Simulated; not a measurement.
# Sm2As3Cu2, a composed functional: a self-consistent calculation at fixed positions

Program: an electronic-structure code (development build), plane waves with its own PAW datasets. The cell is a crystal's, with a point defect. It was generated, and needn't be a real material.

## Input

Lengths are in Å, energies in eV and positions fractional. Keys for the starting density, mixing and convergence are left out.

```yaml
crystal:
  lattice:
    - [3.853273, 0.003732, 0.006227]
    - [0.003732, 3.843879, 0.010769]
    - [0.015798, 0.027322, 9.720271]
  atoms:
    - { symbol: Sm, position: [0.238282, 0.26922, 0.247469] }
    - { symbol: Sm, position: [0.727825, 0.784008, 0.774739] }
    - { symbol: As, position: [0.726448, 0.250703, 0.991608] }
    - { symbol: As, position: [0.255081, 0.759271, 0.984183] }
    - { symbol: As, position: [0.709287, 0.77847, 0.316881] }
    - { symbol: Cu, position: [0.745809, 0.24579, 0.477778] }
    - { symbol: Cu, position: [0.276501, 0.721393, 0.501045] }
kpoints:
  mp_grid: { grid: [5, 5, 2], shift: [0.5, 0.5, 0.0] }
magnetization:
  spin_polarized: false
scf:
  occupations: { method: cold, width: 0.0651 }
  lower_state_search: "off"
hamiltonian:
  pseudopotentials: { kind: paw }
  xc: { exchange: { rpbe: 0.2, b88: 0.8 }, correlation: vwn5 }
basis:
  ecutwfc: 420
```

## Result

- Free energy: -44715.3241 eV per cell, -6387.9034 eV per atom (its zero depends on the PAW datasets)
- Energy extrapolated to zero smearing: -44715.3383 eV per cell
- Valence electrons: 115
- k-points at the start of the run: 26
- Spin: not polarised

Electrons near each atom are the smooth valence density's integral over a sphere (radii in Å: Sm 1.40, As 1.40, Cu 1.40). The spheres may overlap, only waves up to 11 Å⁻¹ are summed, and the values aren't ionic charges.

| Atom | Electrons |
|---|---|
| Sm 1 | 13.92 |
| Sm 2 | 13.84 |
| As 3 | 14.21 |
| As 4 | 14.25 |
| As 5 | 14.48 |
| Cu 6 | 18.60 |
| Cu 7 | 18.48 |

Long-wave Fourier components of the smooth valence density, as its integral over the cell times exp(-iG·r), in electrons:

| h k l | d, Å | Re | Im |
|---|---|---|---|
| 0 0 1 | 9.720 | -11.5 | -13.6 |
| 0 0 2 | 4.860 | 26.1 | 21.2 |
| 1 0 0 | 3.853 | -8.82 | 11.2 |
| 0 1 0 | 3.844 | 1.22 | 11.0 |
| 1 0 1 | 3.586 | -5.35 | -2.70 |
| 0 1 1 | 3.581 | -10.1 | -1.50 |
| 1 0 -1 | 3.578 | 9.23 | -3.46 |
| 0 1 -1 | 3.568 | 15.0 | -4.49 |
| 0 0 3 | 3.240 | -2.99 | 3.49 |
| 1 0 2 | 3.024 | -16.0 | -9.12 |
| 0 1 2 | 3.023 | -10.8 | -3.80 |
| 1 0 -2 | 3.015 | 11.3 | -3.82 |
| 0 1 -2 | 3.007 | 3.45 | -8.27 |
| 1 1 0 | 2.724 | 21.5 | 1.66 |

A later search on this cell and these settings reached a state 2.1 meV per atom lower, so the state above isn't the ground state.
